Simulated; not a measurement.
# Rb2B2H8, PBE: a self-consistent calculation at fixed positions

Program: an electronic-structure code (development build), plane waves with its own PAW datasets. The cell is strained, with displaced atoms. It was generated, and needn't be a real material.

## Input

Lengths are in Å, energies in eV and positions fractional. Keys for the starting density, mixing and convergence are left out.

```yaml
crystal:
  lattice:
    - [5.639448, 0.001775, -0.035578]
    - [0.001775, 5.599757, 0.055598]
    - [-0.02592, 0.040506, 4.159256]
  atoms:
    - { symbol: Rb, position: [0.250958, 0.242081, 0.351142] }
    - { symbol: Rb, position: [0.759971, 0.750983, 0.649789] }
    - { symbol: B, position: [0.24199, 0.74636, 0.006673] }
    - { symbol: B, position: [0.751096, 0.254693, 0.977487] }
    - { symbol: H, position: [0.421327, 0.754953, 0.193003] }
    - { symbol: H, position: [0.746314, 0.423213, 0.171219] }
    - { symbol: H, position: [0.066063, 0.748451, 0.171059] }
    - { symbol: H, position: [0.756647, 0.05924, 0.179128] }
    - { symbol: H, position: [0.917046, 0.251056, 0.813297] }
    - { symbol: H, position: [0.247185, 0.558403, 0.815821] }
    - { symbol: H, position: [0.561833, 0.257802, 0.814935] }
    - { symbol: H, position: [0.257526, 0.912691, 0.807598] }
kpoints:
  mp_grid: { grid: [3, 3, 4], shift: [0.5, 0.0, 0.0] }
magnetization:
  spin_polarized: false
scf:
  occupations: { method: methfessel_paxton, width: 0.0146 }
  lower_state_search: "off"
hamiltonian:
  pseudopotentials: { kind: paw }
  xc: pbe
basis:
  ecutwfc: 420
```

## Result

- Free energy: -6977.2668 eV per cell, -581.4389 eV per atom (its zero depends on the PAW datasets)
- Energy extrapolated to zero smearing: -6977.2668 eV per cell
- Valence electrons: 32
- k-points at the start of the run: 19
- Spin: not polarised

Electrons near each atom are the smooth valence density's integral over a sphere (radii in Å: Rb 1.40, B 1.15, H 0.66). The spheres may overlap, only waves up to 11 Å⁻¹ are summed, and the values aren't ionic charges.

| Atom | Electrons |
|---|---|
| Rb 1 | 7.48 |
| Rb 2 | 7.48 |
| B 3 | 3.42 |
| B 4 | 3.43 |
| H 5 | 0.76 |
| H 6 | 0.76 |
| H 7 | 0.79 |
| H 8 | 0.71 |
| H 9 | 0.83 |
| H 10 | 0.72 |
| H 11 | 0.76 |
| H 12 | 0.78 |

Long-wave Fourier components of the smooth valence density, as its integral over the cell times exp(-iG·r), in electrons:

| h k l | d, Å | Re | Im |
|---|---|---|---|
| 1 0 0 | 5.639 | 0.49 | 0.00 |
| 0 1 0 | 5.599 | 0.19 | 0.06 |
| 0 0 1 | 4.158 | 0.22 | 0.30 |
| 1 1 0 | 3.975 | -4.17 | 0.36 |
| 1 -1 0 | 3.972 | 4.17 | -0.70 |
| 0 1 1 | 3.370 | -6.13 | -0.29 |
| 1 0 -1 | 3.367 | 6.47 | -0.09 |
| 1 0 1 | 3.327 | -6.35 | 0.33 |
| 0 1 -1 | 3.307 | 5.35 | 0.35 |
| 1 -1 -1 | 2.905 | -8.44 | 0.33 |
| 1 1 1 | 2.881 | 7.91 | 0.28 |
| 1 1 -1 | 2.866 | 8.59 | -0.04 |
| 1 -1 1 | 2.840 | -8.04 | -0.09 |
| 2 0 0 | 2.820 | -11.2 | 0.65 |

This state isn't known to be the ground state.
